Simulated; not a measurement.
# CoSe4GaCu2, PBE: a self-consistent calculation at fixed positions

Program: an electronic-structure code (development build), plane waves with its own PAW datasets. The cell is a known structure type with other elements put in, then strained and with its atoms displaced. It was generated, and needn't be a real material.

## Input

Lengths are in Å, energies in eV and positions fractional. Keys for the starting density, mixing and convergence are left out.

```yaml
crystal:
  lattice:
    - [-0.15186, 5.665946, -0.019222]
    - [5.588273, -0.15186, 0.029904]
    - [2.688357, 2.77623, -5.743369]
  atoms:
    - { symbol: Co, position: [0.986284, 0.001516, 0.982583] }
    - { symbol: Se, position: [0.381552, 0.392322, 0.717067] }
    - { symbol: Se, position: [0.630431, 0.10036, 0.267369] }
    - { symbol: Se, position: [0.894425, 0.885516, 0.744417] }
    - { symbol: Se, position: [0.12216, 0.632962, 0.261839] }
    - { symbol: Ga, position: [0.512806, 0.500426, 0.993975] }
    - { symbol: Cu, position: [0.745611, 0.270434, 0.478083] }
    - { symbol: Cu, position: [0.254672, 0.752215, 0.49399] }
kpoints:
  mp_grid: { grid: [4, 4, 3], shift: [0.0, 0.5, 0.0] }
magnetization:
  spin_polarized: false
scf:
  occupations: { method: fermi_dirac }
  lower_state_search: "off"
hamiltonian:
  pseudopotentials: { kind: paw }
  xc: pbe
basis:
  ecutwfc: 420
```

## Result

- Free energy: -44037.1245 eV per cell, -5504.6406 eV per atom (its zero depends on the PAW datasets)
- Energy extrapolated to zero smearing: -44036.9945 eV per cell
- Valence electrons: 132
- k-points at the start of the run: 24
- Spin: not polarised

Electrons near each atom are the smooth valence density's integral over a sphere (radii in Å: Co 1.39, Se 1.40, Ga 1.40, Cu 1.40). The spheres may overlap, only waves up to 11 Å⁻¹ are summed, and the values aren't ionic charges.

| Atom | Electrons |
|---|---|
| Co 1 | 16.47 |
| Se 2 | 15.04 |
| Se 3 | 15.12 |
| Se 4 | 15.12 |
| Se 5 | 15.04 |
| Ga 6 | 11.85 |
| Cu 7 | 18.59 |
| Cu 8 | 18.70 |

Long-wave Fourier components of the smooth valence density, as its integral over the cell times exp(-iG·r), in electrons:

| h k l | d, Å | Re | Im |
|---|---|---|---|
| 0 0 1 | 5.748 | -14.0 | -1.13 |
| 1 0 1 | 5.090 | 9.50 | 5.25 |
| 1 0 0 | 5.065 | 4.23 | 1.83 |
| 0 1 0 | 5.042 | 3.53 | 2.56 |
| 0 1 1 | 5.001 | 6.96 | 0.71 |
| 1 -1 0 | 4.086 | -7.67 | -0.04 |
| 1 1 1 | 3.871 | -8.06 | 1.65 |
| 1 -1 1 | 3.349 | 52.8 | 52.5 |
| 1 -1 -1 | 3.312 | 50.9 | -47.6 |
| 1 1 0 | 3.215 | 54.9 | 43.0 |
| 1 1 2 | 3.207 | 49.9 | -37.7 |
| 1 0 2 | 3.183 | -5.71 | 5.33 |
| 0 1 -1 | 3.175 | 6.58 | 1.25 |
| 1 0 -1 | 3.164 | 3.77 | 1.53 |

This state isn't known to be the ground state.
